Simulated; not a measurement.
# N8, a composed functional: a self-consistent calculation at fixed positions

Program: an electronic-structure code (development build), plane waves with its own PAW datasets. The cell is strained, with displaced atoms. It was generated, and needn't be a real material.

## Input

Lengths are in Å, energies in eV and positions fractional. Keys for the starting density, mixing and convergence are left out.

```yaml
crystal:
  lattice:
    - [5.62093717, 0.09764409, -0.17248117]
    - [0.09764409, 5.61223944, 0.04550022]
    - [-0.17248117, 0.04550022, 5.78329062]
  atoms:
    - { symbol: "N", position: [0.05473372, 0.06833922, 0.04985464] }
    - { symbol: "N", position: [0.4689799, 0.94061051, 0.55826396] }
    - { symbol: "N", position: [0.55134436, 0.44550067, 0.96117148] }
    - { symbol: "N", position: [0.96116286, 0.54295398, 0.43719293] }
    - { symbol: "N", position: [0.96462185, 0.94304813, 0.95224423] }
    - { symbol: "N", position: [0.54268284, 0.05546335, 0.46977451] }
    - { symbol: "N", position: [0.45850746, 0.55198386, 0.06069815] }
    - { symbol: "N", position: [0.05239666, 0.4496241, 0.54337612] }
kpoints:
  mp_grid: { grid: [2, 2, 2], shift: [0, 0, 0] }
magnetization:
  spin_polarized: false
scf:
  occupations: { method: fermi_dirac }
hamiltonian:
  pseudopotentials: { kind: paw }
  xc:
    exchange: pbe
    correlation: pbe
    exx: { coeff: 0.463, omega: 0.227 }
basis:
  ecutwfc: 420
```

## Result

The hybrid ran on the mesh above. Its free energy and density were then corrected to a 3×3×3 mesh, by adding the change that a PBE run showed between the two meshes.

- Free energy: -3063.4474 eV per cell, -382.9309 eV per atom (its zero depends on the PAW datasets)
- Valence electrons: 40
- k-points at the start of the run: 8
- Spin: not polarised

Electrons near each atom are the smooth valence density's integral over a sphere (radii in Å: N 1.02). The spheres may overlap, only waves up to 11 Å⁻¹ are summed, and the values aren't ionic charges.

| Atom | Electrons |
|---|---|
| N 1 | 5.80 |
| N 2 | 6.21 |
| N 3 | 5.98 |
| N 4 | 6.29 |
| N 5 | 5.80 |
| N 6 | 6.21 |
| N 7 | 5.98 |
| N 8 | 6.29 |

Long-wave Fourier components of the smooth valence density, as its integral over the cell times exp(-iG·r), in electrons:

| h k l | d, Å | Re | Im |
|---|---|---|---|
| 0 0 1 | 5.775 | -0.01 | -0.39 |
| 1 0 0 | 5.611 | -0.14 | -0.30 |
| 0 1 0 | 5.609 | -0.44 | -0.45 |
| 1 0 -1 | 4.152 | 0.41 | 0.51 |
| 0 1 1 | 4.059 | -0.24 | 1.39 |
| 1 1 0 | 4.039 | -0.51 | -0.45 |
| 0 1 -1 | 3.989 | 0.05 | -1.68 |
| 1 0 1 | 3.907 | 0.14 | -0.74 |
| 1 -1 0 | 3.898 | -0.26 | 0.37 |
| 1 1 -1 | 3.359 | 24.5 | -0.54 |
| 1 -1 -1 | 3.316 | 24.3 | -0.60 |
| 1 1 1 | 3.262 | 23.4 | -1.45 |
| 1 -1 1 | 3.152 | 23.3 | -1.78 |
| 0 0 2 | 2.887 | 20.3 | -1.10 |

This state isn't known to be the ground state.
